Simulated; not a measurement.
# Gd4Si4, PBE +U: a self-consistent calculation at fixed positions

Program: an electronic-structure code (development build), plane waves with its own PAW datasets. The cell is a known structure type with other elements put in, at an estimated volume. It was generated, and needn't be a real material.

## Input

Lengths are in Å, energies in eV and positions fractional. Keys for the starting density, mixing and convergence are left out.

```yaml
crystal:
  lattice:
    - [8.10224678, 0.0, 0.0]
    - [0.0, 3.85775259, 0.0]
    - [0.0, 0.0, 5.82046875]
  atoms:
    - { symbol: Gd, position: [0.1801, 0.25, 0.1136] }
    - { symbol: Gd, position: [0.3199, 0.75, 0.6136] }
    - { symbol: Gd, position: [0.6801, 0.25, 0.3864] }
    - { symbol: Gd, position: [0.8199, 0.75, 0.8864] }
    - { symbol: Si, position: [0.0303, 0.25, 0.6087] }
    - { symbol: Si, position: [0.4697, 0.75, 0.1087] }
    - { symbol: Si, position: [0.5303, 0.25, 0.8913] }
    - { symbol: Si, position: [0.9697, 0.75, 0.3913] }
kpoints:
  mp_grid: { grid: [3, 5, 3], shift: [0.0, 0.0, 0.0] }
magnetization:
  spin_polarized: true
scf:
  occupations: { method: fermi_dirac, width: 0.0342 }
hamiltonian:
  pseudopotentials: { kind: paw }
  xc: pbe
  hubbard:
    projectors: all-electron-ortho-atomic
    sites: [{ species: Gd, l: f, u_eff: 5.19 }]
basis:
  ecutwfc: 420
```

## Result

- Free energy: -39877.7620 eV per cell, -4984.7203 eV per atom (its zero depends on the PAW datasets)
- Energy extrapolated to zero smearing: -39877.7475 eV per cell
- Valence electrons: 88
- k-points at the start of the run: 12
- Spin: collinear
- Total spin moment of the cell: about 30.1 μB

Electrons near each atom are the smooth valence density's integral over a sphere (radii in Å: Gd 1.40, Si 1.40). The spheres may overlap, only waves up to 11 Å⁻¹ are summed, and the values aren't ionic charges. The spin moments are the program's own, from other spheres that don't overlap.

| Atom | Electrons | Spin moment, μB |
|---|---|---|
| Gd 1 | 15.72 | 7.20 |
| Gd 2 | 15.72 | 7.20 |
| Gd 3 | 15.72 | 7.20 |
| Gd 4 | 15.72 | 7.20 |
| Si 5 | 3.52 | -0.04 |
| Si 6 | 3.52 | -0.04 |
| Si 7 | 3.52 | -0.04 |
| Si 8 | 3.52 | -0.04 |

Long-wave Fourier components of the smooth valence density, as its integral over the cell times exp(-iG·r), in electrons:

| h k l | d, Å | Re | Im |
|---|---|---|---|
| 1 0 1 | 4.727 | 10.5 | 0.00 |
| 1 0 -1 | 4.727 | 10.5 | 0.00 |
| 2 0 0 | 4.051 | -25.4 | 0.00 |
| 2 0 1 | 3.325 | -21.4 | 0.00 |
| 2 0 -1 | 3.325 | 21.4 | 0.00 |
| 0 1 1 | 3.216 | -25.3 | 0.00 |
| 0 1 -1 | 3.216 | 25.3 | 0.00 |
| 1 1 1 | 2.989 | -27.6 | 0.00 |
| 1 1 -1 | 2.989 | -27.6 | 0.00 |
| 1 -1 1 | 2.989 | 27.6 | 0.00 |
| 1 -1 -1 | 2.989 | 27.6 | 0.00 |
| 0 0 2 | 2.910 | 6.43 | 0.00 |
| 2 1 0 | 2.794 | -31.1 | 0.00 |
| 2 -1 0 | 2.794 | 31.1 | 0.00 |

This state isn't known to be the ground state.
